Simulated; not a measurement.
# Eu2Si2K2S8, PBE: a self-consistent calculation at fixed positions

Program: an electronic-structure code (development build), plane waves with its own PAW datasets. The cell is a slab in vacuum. It was generated, and needn't be a real material.

## Input

Lengths are in Å, energies in eV and positions fractional. Keys for the starting density, mixing and convergence are left out.

```yaml
crystal:
  lattice:
    - [8.769515, 0.0, 0.0]
    - [-0.144889, 6.406526, 0.0]
    - [0.0, 0.0, 13.173696]
  atoms:
    - { symbol: Eu, position: [0.227269, 0.215931, 0.294104] }
    - { symbol: Eu, position: [0.443467, 0.711813, 0.139064] }
    - { symbol: Si, position: [0.285437, 0.178214, 0.044662] }
    - { symbol: Si, position: [0.393052, 0.678324, 0.388755] }
    - { symbol: K, position: [0.86882, 0.200436, 0.08895] }
    - { symbol: K, position: [0.810276, 0.699268, 0.339866] }
    - { symbol: S, position: [0.477357, 0.941686, 0.313702] }
    - { symbol: S, position: [0.200718, 0.441908, 0.117659] }
    - { symbol: S, position: [0.50093, 0.446784, 0.30198] }
    - { symbol: S, position: [0.17773, 0.948353, 0.126002] }
    - { symbol: S, position: [0.919731, 0.179092, 0.323559] }
    - { symbol: S, position: [0.758726, 0.67702, 0.10655] }
    - { symbol: S, position: [0.160886, 0.629931, 0.362898] }
    - { symbol: S, position: [0.513423, 0.133209, 0.066013] }
kpoints:
  mp_grid: { grid: [2, 3, 1], shift: [0.5, 0.5, 0.0] }
magnetization:
  spin_polarized: false
scf:
  occupations: { method: fermi_dirac }
  lower_state_search: "off"
hamiltonian:
  pseudopotentials: { kind: paw }
  xc: pbe
basis:
  ecutwfc: 420
```

## Result

- Free energy: -29095.3588 eV per cell, -2078.2399 eV per atom (its zero depends on the PAW datasets)
- Energy extrapolated to zero smearing: -29094.5369 eV per cell
- Valence electrons: 108
- k-points at the start of the run: 3
- Spin: not polarised

Electrons near each atom are the smooth valence density's integral over a sphere (radii in Å: Eu 1.40, Si 1.40, K 1.40, S 1.32). The spheres may overlap, only waves up to 11 Å⁻¹ are summed, and the values aren't ionic charges.

| Atom | Electrons |
|---|---|
| Eu 1 | 14.74 |
| Eu 2 | 14.74 |
| Si 3 | 4.08 |
| Si 4 | 3.94 |
| K 5 | 7.83 |
| K 6 | 7.83 |
| S 7 | 5.47 |
| S 8 | 5.48 |
| S 9 | 5.44 |
| S 10 | 5.49 |
| S 11 | 5.14 |
| S 12 | 5.11 |
| S 13 | 5.37 |
| S 14 | 5.39 |

Long-wave Fourier components of the smooth valence density, as the integral over the cell of the density times exp(-iG·r), in electrons:

| h k l | d, Å | Re | Im |
|---|---|---|---|
| 0 0 1 | 13.174 | 17.2 | -77.9 |
| 1 0 0 | 8.767 | -11.3 | -19.2 |
| 1 0 1 | 7.299 | -23.5 | 7.75 |
| 1 0 -1 | 7.299 | 8.62 | -7.91 |
| 0 0 2 | 6.587 | -18.5 | -8.44 |
| 0 1 0 | 6.407 | -0.55 | -0.23 |
| 0 1 1 | 5.761 | 4.65 | -0.29 |
| 0 1 -1 | 5.761 | 3.97 | -3.27 |
| 1 0 2 | 5.266 | 2.03 | 19.2 |
| 1 0 -2 | 5.266 | 1.83 | 0.90 |
| 1 -1 0 | 5.229 | 11.8 | 14.6 |
| 1 1 0 | 5.118 | -7.30 | -16.7 |
| 1 -1 1 | 4.860 | 7.29 | -6.69 |
| 1 -1 -1 | 4.860 | -15.1 | 18.2 |

This state isn't known to be the ground state. Spin polarisation was switched off, and a magnetic state may lie much lower.
